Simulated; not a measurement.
# Br8Fe5, r2SCAN: a self-consistent calculation at fixed positions

Program: an electronic-structure code (development build), plane waves with its own PAW datasets. The cell is a known structure type with other elements put in, then strained and with its atoms displaced. It was generated, and needn't be a real material.

## Input

Lengths are in Å, energies in eV and positions fractional. Keys for the starting density, mixing and convergence are left out.

```yaml
crystal:
  lattice:
    - [0.021535, 3.617086, -0.035661]
    - [1.278227, -1.891948, 9.538269]
    - [9.387419, -1.750771, 0.206078]
  atoms:
    - { symbol: Br, position: [0.99992, 0.166196, 0.77197] }
    - { symbol: Br, position: [0.048354, 0.840147, 0.251154] }
    - { symbol: Fe, position: [0.846765, 0.350262, 0.3307] }
    - { symbol: Fe, position: [0.179802, 0.644386, 0.666152] }
    - { symbol: Br, position: [0.635524, 0.174877, 0.101999] }
    - { symbol: Br, position: [0.340058, 0.825169, 0.902949] }
    - { symbol: Fe, position: [0.551399, 0.641454, 0.388324] }
    - { symbol: Fe, position: [0.460571, 0.355791, 0.609888] }
    - { symbol: Br, position: [0.343979, 0.50529, 0.174001] }
    - { symbol: Br, position: [0.661607, 0.494229, 0.841576] }
    - { symbol: Br, position: [0.299022, 0.167969, 0.415861] }
    - { symbol: Br, position: [0.721922, 0.826675, 0.57757] }
    - { symbol: Fe, position: [0.006252, 0.003196, 0.999586] }
kpoints:
  mp_grid: { grid: [5, 2, 2], shift: [0.0, 0.5, 0.0] }
magnetization:
  spin_polarized: false
scf:
  occupations: { method: fermi_dirac }
  lower_state_search: "off"
hamiltonian:
  pseudopotentials: { kind: paw }
  xc: r2scan
basis:
  ecutwfc: 500
```

## Result

- Free energy: -44765.8712 eV per cell, -3443.5286 eV per atom (its zero depends on the PAW datasets)
- Energy extrapolated to zero smearing: -44765.7816 eV per cell
- Valence electrons: 136
- k-points at the start of the run: 10
- Spin: not polarised

Electrons near each atom are the smooth valence density's integral over a sphere (radii in Å: Br 1.40, Fe 1.40). The spheres may overlap, only waves up to 11 Å⁻¹ are summed, and the values aren't ionic charges.

| Atom | Electrons |
|---|---|
| Br 1 | 6.09 |
| Br 2 | 6.05 |
| Fe 3 | 15.10 |
| Fe 4 | 15.04 |
| Br 5 | 6.05 |
| Br 6 | 6.03 |
| Fe 7 | 14.97 |
| Fe 8 | 14.88 |
| Br 9 | 6.06 |
| Br 10 | 6.03 |
| Br 11 | 6.07 |
| Br 12 | 6.07 |
| Fe 13 | 15.08 |

Long-wave Fourier components of the smooth valence density, as its integral over the cell times exp(-iG·r), in electrons:

| h k l | d, Å | Re | Im |
|---|---|---|---|
| 0 1 0 | 9.491 | -16.4 | -0.83 |
| 0 0 1 | 9.287 | -16.8 | -0.99 |
| 0 1 1 | 7.218 | 25.3 | -1.22 |
| 0 1 -1 | 6.179 | 37.5 | -0.77 |
| 0 2 0 | 4.746 | -5.74 | -0.87 |
| 0 0 2 | 4.644 | -1.60 | 1.88 |
| 0 2 1 | 4.518 | 31.0 | -0.52 |
| 0 1 2 | 4.451 | 20.2 | 1.17 |
| 0 2 -1 | 3.984 | 19.5 | -0.69 |
| 0 1 -2 | 3.938 | 22.6 | -0.21 |
| 0 2 2 | 3.609 | 13.9 | -0.62 |
| 1 -1 -1 | 3.511 | -1.62 | -1.40 |
| 1 0 0 | 3.505 | -1.95 | -1.86 |
| 1 -1 0 | 3.492 | 12.7 | -0.13 |

This state isn't known to be the ground state.
